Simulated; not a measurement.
# PdHgF3, PBE: a self-consistent calculation at fixed positions

Program: an electronic-structure code (development build), plane waves with its own PAW datasets. The cell is a known structure type with other elements put in, then strained and with its atoms displaced. It was generated, and needn't be a real material.

## Input

Lengths are in Å, energies in eV and positions fractional. Keys for the starting density, mixing and convergence are left out.

```yaml
crystal:
  lattice:
    - [3.995438, 0.055216, 0.043892]
    - [0.055216, 4.079666, -0.061827]
    - [0.043892, -0.061827, 3.963721]
  atoms:
    - { symbol: Pd, position: [0.015348, 0.981955, 0.978113] }
    - { symbol: Hg, position: [0.493075, 0.499758, 0.463663] }
    - { symbol: F, position: [0.01891, 0.487251, 0.532532] }
    - { symbol: F, position: [0.501819, 0.020775, 0.529623] }
    - { symbol: F, position: [0.527825, 0.480721, 0.000345] }
kpoints:
  mp_grid: { grid: [5, 5, 5], shift: [0.0, 0.5, 0.0] }
magnetization:
  spin_polarized: false
scf:
  occupations: { method: fermi_dirac }
  lower_state_search: "off"
hamiltonian:
  pseudopotentials: { kind: paw }
  xc: pbe
basis:
  ecutwfc: 420
```

## Result

- Free energy: -23203.2274 eV per cell, -4640.6455 eV per atom (its zero depends on the PAW datasets)
- Energy extrapolated to zero smearing: -23203.1174 eV per cell
- Valence electrons: 59
- k-points at the start of the run: 63
- Spin: not polarised

Electrons near each atom are the smooth valence density's integral over a sphere (radii in Å: Pd 1.40, Hg 1.40, F 0.96). The spheres may overlap, only waves up to 11 Å⁻¹ are summed, and the values aren't ionic charges.

| Atom | Electrons |
|---|---|
| Pd 1 | 16.86 |
| Hg 2 | 19.44 |
| F 3 | 6.79 |
| F 4 | 6.76 |
| F 5 | 6.83 |

Long-wave Fourier components of the smooth valence density, as its integral over the cell times exp(-iG·r), in electrons:

| h k l | d, Å | Re | Im |
|---|---|---|---|
| 0 1 0 | 4.077 | -7.25 | -0.45 |
| 1 0 0 | 3.994 | -7.15 | -1.57 |
| 0 0 1 | 3.962 | -6.66 | 0.88 |
| 1 1 0 | 2.893 | 18.2 | 1.39 |
| 0 1 -1 | 2.887 | 17.6 | -2.45 |
| 1 0 1 | 2.845 | 17.7 | 5.22 |
| 1 -1 0 | 2.814 | 17.3 | -2.94 |
| 0 1 1 | 2.798 | 17.2 | 5.77 |
| 1 0 -1 | 2.781 | 17.0 | -3.35 |
| 1 1 -1 | 2.343 | 13.4 | 1.41 |
| 1 -1 1 | 2.336 | 13.1 | -6.75 |
| 1 1 1 | 2.330 | 13.2 | -4.03 |
| 1 -1 -1 | 2.255 | 12.2 | -1.24 |
| 0 2 0 | 2.038 | 27.6 | 2.33 |

This state isn't known to be the ground state.
